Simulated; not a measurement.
# IrHf, PBE: a self-consistent calculation at fixed positions

Program: an electronic-structure code (development build), plane waves with its own PAW datasets. The cell is a known structure type with other elements put in, then strained and with its atoms displaced. It was generated, and needn't be a real material.

## Input

Lengths are in Å, energies in eV and positions fractional. Keys for the starting density, mixing and convergence are left out.

```yaml
crystal:
  lattice:
    - [3.250883, 0.052393, 0.062774]
    - [0.052393, 3.202006, -0.114112]
    - [0.062774, -0.114112, 3.197662]
  atoms:
    - { symbol: Ir, position: [0.517661, 0.444516, 0.51195] }
    - { symbol: Hf, position: [0.023748, 0.053101, 0.909352] }
kpoints:
  mp_grid: { grid: [6, 6, 6], shift: [0.5, 0.0, 0.5] }
magnetization:
  spin_polarized: false
scf:
  occupations: { method: fermi_dirac, width: 0.0262 }
  lower_state_search: "off"
hamiltonian:
  pseudopotentials: { kind: paw }
  xc: pbe
basis:
  ecutwfc: 420
```

## Result

- Free energy: -27657.4054 eV per cell, -13828.7027 eV per atom (its zero depends on the PAW datasets)
- Energy extrapolated to zero smearing: -27657.4029 eV per cell
- Valence electrons: 43
- k-points at the start of the run: 108
- Spin: not polarised

Electrons near each atom are the smooth valence density's integral over a sphere (radii in Å: Ir 1.40, Hf 1.40). The spheres may overlap, only waves up to 11 Å⁻¹ are summed, and the values aren't ionic charges.

| Atom | Electrons |
|---|---|
| Ir 1 | 16.37 |
| Hf 2 | 24.47 |

Long-wave Fourier components of the smooth valence density, as its integral over the cell times exp(-iG·r), in electrons:

| h k l | d, Å | Re | Im |
|---|---|---|---|
| 1 0 0 | 3.248 | 7.39 | -1.53 |
| 0 1 0 | 3.195 | 7.18 | -9.64 |
| 0 0 1 | 3.190 | 4.66 | 10.7 |
| 0 1 -1 | 2.343 | 15.6 | -8.17 |
| 1 0 1 | 2.323 | 20.1 | 4.44 |
| 1 1 0 | 2.318 | 19.6 | -4.87 |
| 1 -1 0 | 2.239 | 19.6 | -0.54 |
| 1 0 -1 | 2.231 | 17.1 | -9.21 |
| 0 1 1 | 2.180 | 19.4 | 4.91 |
| 1 -1 1 | 1.904 | 3.99 | 10.4 |
| 1 1 -1 | 1.896 | 0.87 | -11.4 |
| 1 1 1 | 1.855 | 6.27 | 0.18 |
| 1 -1 -1 | 1.768 | 5.57 | -2.26 |
| 2 0 0 | 1.624 | 12.0 | -3.42 |

This state isn't known to be the ground state.
